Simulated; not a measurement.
# Ca4Ge8, a composed functional: a self-consistent calculation at fixed positions

Program: an electronic-structure code (development build), plane waves with its own PAW datasets. The cell is a known structure type with other elements put in, then strained and with its atoms displaced. It was generated, and needn't be a real material.

## Input

Lengths are in Å, energies in eV and positions fractional. Keys for the starting density, mixing and convergence are left out.

```yaml
crystal:
  lattice:
    - [4.178407, -0.003102, 0.026544]
    - [-2.09189, 3.70232, -0.014995]
    - [0.108781, -0.008153, 17.270045]
  atoms:
    - { symbol: Ca, position: [0.910936, 0.986418, 0.247718] }
    - { symbol: Ca, position: [0.966277, 0.043745, 0.753396] }
    - { symbol: Ge, position: [0.354863, 0.616353, 0.139135] }
    - { symbol: Ge, position: [0.678699, 0.318093, 0.64763] }
    - { symbol: Ge, position: [0.342233, 0.663891, 0.336319] }
    - { symbol: Ge, position: [0.662233, 0.332323, 0.863831] }
    - { symbol: Ge, position: [0.377919, 0.669013, 0.614387] }
    - { symbol: Ge, position: [0.666271, 0.400579, 0.117624] }
    - { symbol: Ge, position: [0.349254, 0.683565, 0.880862] }
    - { symbol: Ge, position: [0.666311, 0.355787, 0.388254] }
    - { symbol: Ca, position: [0.001701, 0.024248, 0.989615] }
    - { symbol: Ca, position: [0.037266, 0.063219, 0.501219] }
kpoints:
  mp_grid: { grid: [5, 5, 1], shift: [0.0, 0.0, 0.5] }
magnetization:
  spin_polarized: false
scf:
  occupations: { method: fermi_dirac }
  lower_state_search: "off"
hamiltonian:
  pseudopotentials: { kind: paw }
  xc: { exchange: rpw86, correlation: pbe }
basis:
  ecutwfc: 420
```

## Result

- Free energy: -41955.3379 eV per cell, -3496.2782 eV per atom (its zero depends on the PAW datasets)
- Energy extrapolated to zero smearing: -41955.2563 eV per cell
- Valence electrons: 152
- k-points at the start of the run: 13
- Spin: not polarised

Electrons near each atom are the smooth valence density's integral over a sphere (radii in Å: Ca 1.40, Ge 1.40). The spheres may overlap, only waves up to 11 Å⁻¹ are summed, and the values aren't ionic charges.

| Atom | Electrons |
|---|---|
| Ca 1 | 8.64 |
| Ca 2 | 8.54 |
| Ge 3 | 13.49 |
| Ge 4 | 13.11 |
| Ge 5 | 13.09 |
| Ge 6 | 13.19 |
| Ge 7 | 13.10 |
| Ge 8 | 13.48 |
| Ge 9 | 13.16 |
| Ge 10 | 13.01 |
| Ca 11 | 8.45 |
| Ca 12 | 8.44 |

Long-wave Fourier components of the smooth valence density, as its integral over the cell times exp(-iG·r), in electrons:

| h k l | d, Å | Re | Im |
|---|---|---|---|
| 0 0 1 | 17.269 | 2.22 | 0.04 |
| 0 0 2 | 8.634 | -8.04 | 0.20 |
| 0 0 3 | 5.756 | -0.26 | 5.52 |
| 0 0 4 | 4.317 | -53.8 | -0.74 |
| 0 1 0 | 3.701 | -23.2 | -3.04 |
| 1 -1 0 | 3.641 | -6.42 | 9.76 |
| 1 0 0 | 3.636 | -23.0 | 7.06 |
| 0 1 -1 | 3.619 | -11.2 | -4.18 |
| 0 1 1 | 3.618 | 5.07 | 10.3 |
| 1 -1 1 | 3.571 | 6.46 | -7.28 |
| 1 0 1 | 3.566 | -3.99 | 1.11 |
| 1 -1 -1 | 3.554 | -0.05 | 5.89 |
| 1 0 -1 | 3.551 | 3.30 | -1.34 |
| 0 0 5 | 3.454 | -9.06 | 0.53 |

This state isn't known to be the ground state.
